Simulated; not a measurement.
# O, r2SCAN: a self-consistent calculation at fixed positions

Program: an electronic-structure code (development build), plane waves with its own PAW datasets. The system is an isolated atom, molecule or cluster in a periodic box.

## Input

Lengths are in Å, energies in eV and positions fractional. Keys for the starting density, mixing and convergence are left out.

```yaml
crystal:
  lattice:
    - [10.466124, 0.0, 0.0]
    - [0.0, 10.632971, 0.0]
    - [0.0, 0.0, 9.076592]
  atoms:
    - { symbol: O, position: [0.428527, 0.115249, 0.232247] }
kpoints:
  mp_grid: { grid: [1, 1, 1], shift: [0.0, 0.0, 0.0] }
magnetization:
  spin_polarized: false
scf:
  occupations: { method: fermi_dirac }
  lower_state_search: "off"
hamiltonian:
  pseudopotentials: { kind: paw }
  xc: r2scan
basis:
  ecutwfc: 500
```

## Result

- Free energy: -560.6442 eV per cell, -560.6442 eV per atom (its zero depends on the PAW datasets)
- Energy extrapolated to zero smearing: -560.4532 eV per cell
- Valence electrons: 6
- k-points at the start of the run: 1
- Spin: not polarised

Electrons near each atom are the smooth valence density's integral over a sphere (radii in Å: O 0.95). The spheres may overlap, only waves up to 11 Å⁻¹ are summed, and the values aren't ionic charges.

| Atom | Electrons |
|---|---|
| O 1 | 5.02 |

Long-wave Fourier components of the smooth valence density, as its integral over the cell times exp(-iG·r), in electrons:

| h k l | d, Å | Re | Im |
|---|---|---|---|
| 0 1 0 | 10.633 | 4.36 | -3.85 |
| 1 0 0 | 10.466 | -5.23 | -2.52 |
| 0 0 1 | 9.077 | 0.64 | -5.72 |
| 1 1 0 | 7.459 | -5.43 | 1.53 |
| 1 -1 0 | 7.459 | -2.18 | -5.19 |
| 0 1 1 | 6.903 | -3.21 | -4.56 |
| 0 1 -1 | 6.903 | 4.14 | 3.74 |
| 1 0 1 | 6.857 | -2.96 | 4.72 |
| 1 0 -1 | 6.857 | 1.84 | -5.26 |
| 1 1 1 | 5.763 | 0.88 | 5.34 |
| 1 1 -1 | 5.763 | -2.04 | -5.01 |
| 1 -1 1 | 5.763 | -5.19 | 1.53 |
| 1 -1 -1 | 5.763 | 4.72 | -2.64 |
| 0 2 0 | 5.316 | 0.65 | -5.27 |

This state isn't known to be the ground state.
